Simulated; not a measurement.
# Tm2MnN3, PBE: a self-consistent calculation at fixed positions

Program: an electronic-structure code (development build), plane waves with its own PAW datasets. The cell is a known structure type with other elements put in, at an estimated volume. It was generated, and needn't be a real material.

## Input

Lengths are in Å, energies in eV and positions fractional. Keys for the starting density, mixing and convergence are left out.

```yaml
crystal:
  lattice:
    - [0.0, 3.285996, 0.0]
    - [3.57738, 0.0, 0.0]
    - [1.78869, 1.642998, -5.943364]
  atoms:
    - { symbol: Tm, position: [0.35332, 0.35332, 0.29336], spin: 2, spin_axis: [0.27859, 0.2559, -0.92569] }
    - { symbol: Tm, position: [0.64668, 0.64668, 0.70664], spin: -2, spin_axis: [0.27859, 0.2559, -0.92569] }
    - { symbol: Mn, position: [0.0, 0.0, 0.0], spin: 4.5, spin_axis: [0.27859, 0.2559, -0.92569] }
    - { symbol: "N", position: [0.0, 0.5, 0.0] }
    - { symbol: "N", position: [0.1638, 0.1638, 0.6724] }
    - { symbol: "N", position: [0.8362, 0.8362, 0.3276] }
kpoints:
  mp_grid: { grid: [6, 5, 3], shift: [0.0, 0.0, 0.0] }
magnetization:
  noncollinear: true
  spin_orbit: false
scf:
  occupations: { method: fermi_dirac }
hamiltonian:
  pseudopotentials: { kind: paw }
  xc: pbe
basis:
  ecutwfc: 420
```

## Result

- Free energy: -30879.9419 eV per cell, -5146.6570 eV per atom (its zero depends on the PAW datasets)
- Energy extrapolated to zero smearing: -30879.7494 eV per cell
- Valence electrons: 76
- k-points at the start of the run: 46
- Spin: spinor wavefunctions
- Total spin moment of the cell: about (0.5, 0.4, -1.6) μB

Electrons near each atom are the smooth valence density's integral over a sphere (radii in Å: Tm 1.40, Mn 1.40, N 1.02). The spheres may overlap, only waves up to 11 Å⁻¹ are summed, and the values aren't ionic charges. The spin moments are the program's own, under a smooth weight round each atom that overlaps its neighbours', so an atom can show some of a neighbour's spin and they needn't add up to the total.

| Atom | Electrons | Spin moment (x, y, z), μB |
|---|---|---|
| Tm 1 | 21.11 | 0.45, 0.41, -1.50 |
| Tm 2 | 21.11 | -0.45, -0.41, 1.48 |
| Mn 3 | 16.03 | 0.41, 0.38, -1.37 |
| N 4 | 5.14 | 0.05, 0.05, -0.17 |
| N 5 | 4.89 | 0.02, 0.02, -0.08 |
| N 6 | 4.89 | 0.04, 0.03, -0.12 |

Long-wave Fourier components of the smooth valence density, as its integral over the cell times exp(-iG·r), in electrons:

| h k l | d, Å | Re | Im |
|---|---|---|---|
| 0 0 1 | 5.943 | 2.70 | 0.00 |
| 0 1 0 | 3.426 | -9.08 | 0.00 |
| 0 1 1 | 3.426 | -9.08 | 0.00 |
| 1 0 0 | 3.167 | -1.70 | 0.00 |
| 1 0 1 | 3.167 | -1.70 | 0.00 |
| 0 0 2 | 2.972 | -16.8 | 0.00 |
| 0 1 2 | 2.655 | 27.3 | 0.00 |
| 0 1 -1 | 2.655 | 27.3 | 0.00 |
| 1 0 2 | 2.529 | 32.4 | 0.00 |
| 1 0 -1 | 2.529 | 32.4 | 0.00 |
| 1 1 1 | 2.420 | 38.8 | 0.00 |
| 1 -1 0 | 2.420 | 38.8 | 0.00 |
| 1 1 0 | 2.241 | -3.46 | 0.00 |
| 1 1 2 | 2.241 | -3.46 | 0.00 |

A later search on this cell and these settings reached a state 4.0 meV per atom lower, so the state above isn't the ground state. An open f shell has many self-consistent states, and a run often ends in a higher one.
